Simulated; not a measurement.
# TbO2, r2SCAN: a self-consistent calculation at fixed positions

Program: an electronic-structure code (development build), plane waves with its own PAW datasets. The cell is a known structure type with other elements put in, at an estimated volume. It was generated, and needn't be a real material.

## Input

Lengths are in Å, energies in eV and positions fractional. Keys for the starting density, mixing and convergence are left out.

```yaml
crystal:
  lattice:
    - [0.0, 2.60201443, 2.60201443]
    - [2.60201443, 0.0, 2.60201443]
    - [2.60201443, 2.60201443, 0.0]
  atoms:
    - { symbol: Tb, position: [0.0, 0.0, 0.0], spin: 7.0 }
    - { symbol: O, position: [0.25, 0.25, 0.25] }
    - { symbol: O, position: [0.75, 0.75, 0.75] }
kpoints:
  mp_grid: { grid: [6, 6, 6], shift: [0.0, 0.0, 0.0] }
magnetization:
  spin_polarized: true
scf:
  occupations: { method: fermi_dirac }
hamiltonian:
  pseudopotentials: { kind: paw }
  xc: r2scan
basis:
  ecutwfc: 500
```

## Result

- Free energy: -11098.9986 eV per cell, -3699.6662 eV per atom (its zero depends on the PAW datasets)
- Energy extrapolated to zero smearing: -11098.9964 eV per cell
- Valence electrons: 31
- k-points at the start of the run: 16
- Spin: collinear
- Total spin moment of the cell: about 7.0 μB

Electrons near each atom are the smooth valence density's integral over a sphere (radii in Å: Tb 1.40, O 0.95). The spheres may overlap, only waves up to 11 Å⁻¹ are summed, and the values aren't ionic charges. The spin moments are the program's own, from other spheres that don't overlap.

| Atom | Electrons | Spin moment, μB |
|---|---|---|
| Tb 1 | 16.89 | 6.41 |
| O 2 | 5.78 | 0.26 |
| O 3 | 5.78 | 0.26 |

Long-wave Fourier components of the smooth valence density, as its integral over the cell times exp(-iG·r), in electrons:

| h k l | d, Å | Re | Im |
|---|---|---|---|
| 0 0 1 | 3.005 | 11.4 | 0.00 |
| 0 1 0 | 3.005 | 11.4 | 0.00 |
| 1 0 0 | 3.005 | 11.4 | 0.00 |
| 1 1 1 | 3.005 | 11.4 | 0.00 |
| 0 1 1 | 2.602 | 1.82 | 0.00 |
| 1 0 1 | 2.602 | 1.82 | 0.00 |
| 1 1 0 | 2.602 | 1.82 | 0.00 |
| 0 1 -1 | 1.840 | 12.0 | 0.00 |
| 1 0 -1 | 1.840 | 12.0 | 0.00 |
| 1 1 2 | 1.840 | 12.0 | 0.00 |
| 1 2 1 | 1.840 | 12.0 | 0.00 |
| 1 -1 0 | 1.840 | 12.0 | 0.00 |
| 2 1 1 | 1.840 | 12.0 | 0.00 |
| 0 1 2 | 1.569 | 4.93 | 0.00 |

This state isn't known to be the ground state. An open f shell has many self-consistent states, and a run often ends in a higher one.
